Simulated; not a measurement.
# Lu4I3O4, PBE: a self-consistent calculation at fixed positions

Program: an electronic-structure code (development build), plane waves with its own PAW datasets. The cell is a crystal's, with a point defect. It was generated, and needn't be a real material.

## Input

Lengths are in Å, energies in eV and positions fractional. Keys for the starting density, mixing and convergence are left out.

```yaml
crystal:
  lattice:
    - [7.501326, -0.124454, -0.168112]
    - [-0.062227, 3.919723, 0.040489]
    - [3.550484, 0.034199, 8.954937]
  atoms:
    - { symbol: Lu, position: [0.180373, 0.736721, 0.370933] }
    - { symbol: Lu, position: [0.670223, 0.766083, 0.386295] }
    - { symbol: Lu, position: [0.335038, 0.203727, 0.616508] }
    - { symbol: Lu, position: [0.80322, 0.25689, 0.630678] }
    - { symbol: I, position: [0.035421, 0.268081, 0.185756] }
    - { symbol: I, position: [0.542912, 0.308723, 0.183187] }
    - { symbol: I, position: [0.963001, 0.71703, 0.843482] }
    - { symbol: O, position: [0.137982, 0.251223, 0.49413] }
    - { symbol: O, position: [0.626418, 0.25198, 0.504779] }
    - { symbol: O, position: [0.359619, 0.763297, 0.510637] }
    - { symbol: O, position: [0.873932, 0.769046, 0.509601] }
kpoints:
  mp_grid: { grid: [3, 5, 2], shift: [0.5, 0.5, 0.0] }
magnetization:
  spin_polarized: false
scf:
  occupations: { method: fermi_dirac }
  lower_state_search: "off"
hamiltonian:
  pseudopotentials: { kind: paw }
  xc: pbe
basis:
  ecutwfc: 420
```

## Result

- Free energy: -83755.6094 eV per cell, -7614.1463 eV per atom (its zero depends on the PAW datasets)
- Energy extrapolated to zero smearing: -83755.5774 eV per cell
- Valence electrons: 175
- k-points at the start of the run: 16
- Spin: not polarised

Electrons near each atom are the smooth valence density's integral over a sphere (radii in Å: Lu 1.40, I 1.40, O 0.95). The spheres may overlap, only waves up to 11 Å⁻¹ are summed, and the values aren't ionic charges.

| Atom | Electrons |
|---|---|
| Lu 1 | 22.99 |
| Lu 2 | 23.01 |
| Lu 3 | 23.22 |
| Lu 4 | 22.96 |
| I 5 | 15.18 |
| I 6 | 15.17 |
| I 7 | 15.11 |
| O 8 | 5.73 |
| O 9 | 5.83 |
| O 10 | 5.81 |
| O 11 | 5.74 |

Long-wave Fourier components of the smooth valence density, as its integral over the cell times exp(-iG·r), in electrons:

| h k l | d, Å | Re | Im |
|---|---|---|---|
| 0 0 1 | 9.031 | -69.6 | -14.7 |
| 1 0 0 | 7.032 | 9.70 | 4.78 |
| 1 0 1 | 6.816 | 6.01 | 11.6 |
| 1 0 -1 | 4.798 | 18.2 | -6.76 |
| 1 0 2 | 4.596 | -8.09 | 13.3 |
| 0 0 2 | 4.515 | 1.12 | -8.39 |
| 0 1 0 | 3.918 | -2.35 | -11.1 |
| 2 0 1 | 3.747 | -7.03 | -11.6 |
| 0 1 1 | 3.620 | 12.5 | 2.69 |
| 0 1 -1 | 3.568 | -29.0 | -9.39 |
| 2 0 0 | 3.516 | -16.8 | -7.84 |
| 1 -1 0 | 3.478 | -4.48 | -16.1 |
| 1 -1 1 | 3.428 | 21.2 | -7.11 |
| 2 0 2 | 3.408 | 25.5 | 1.17 |

This state isn't known to be the ground state.
